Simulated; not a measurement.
# TeSr, r2SCAN: a self-consistent calculation at fixed positions

Program: an electronic-structure code (development build), plane waves with its own PAW datasets. The cell is a crystal's, with a point defect. It was generated, and needn't be a real material.

## Input

Lengths are in Å, energies in eV and positions fractional. Keys for the starting density, mixing and convergence are left out.

```yaml
crystal:
  lattice:
    - [-0.068, 3.297891, 3.334374]
    - [3.372574, -0.03147, 3.297844]
    - [3.277383, 3.16617, 0.063721]
  atoms:
    - { symbol: Te, position: [0.001536, 0.999695, 0.98763] }
    - { symbol: Sr, position: [0.478778, 0.504207, 0.508467] }
kpoints:
  mp_grid: { grid: [5, 5, 5], shift: [0.5, 0.0, 0.0] }
magnetization:
  spin_polarized: false
scf:
  occupations: { method: gaussian, width: 0.0333 }
  lower_state_search: "off"
hamiltonian:
  pseudopotentials: { kind: paw }
  xc: r2scan
basis:
  ecutwfc: 500
```

## Result

- Free energy: -10553.9644 eV per cell, -5276.9822 eV per atom (its zero depends on the PAW datasets)
- Energy extrapolated to zero smearing: -10553.9644 eV per cell
- Valence electrons: 26
- k-points at the start of the run: 63
- Spin: not polarised

Electrons near each atom are the smooth valence density's integral over a sphere (radii in Å: Te 1.40, Sr 1.40). The spheres may overlap, only waves up to 11 Å⁻¹ are summed, and the values aren't ionic charges.

| Atom | Electrons |
|---|---|
| Te 1 | 14.28 |
| Sr 2 | 8.01 |

Long-wave Fourier components of the smooth valence density, as its integral over the cell times exp(-iG·r), in electrons:

| h k l | d, Å | Re | Im |
|---|---|---|---|
| 1 0 0 | 3.897 | 5.64 | -0.91 |
| 0 1 0 | 3.837 | 5.55 | 0.18 |
| 1 1 1 | 3.792 | 5.49 | 0.48 |
| 0 0 1 | 3.693 | 5.40 | 1.17 |
| 0 1 1 | 3.356 | 15.5 | 0.42 |
| 1 1 0 | 3.283 | 15.3 | 0.46 |
| 1 0 1 | 3.244 | 15.1 | 1.09 |
| 1 -1 0 | 2.392 | 10.7 | 0.45 |
| 1 2 1 | 2.358 | 10.6 | 0.61 |
| 2 1 1 | 2.344 | 10.4 | 1.04 |
| 1 0 -1 | 2.336 | 10.4 | -0.03 |
| 1 1 2 | 2.276 | 10.0 | 1.03 |
| 0 1 -1 | 2.272 | 10.0 | -0.45 |
| 1 -1 -1 | 2.042 | 3.62 | -1.07 |

This state isn't known to be the ground state.
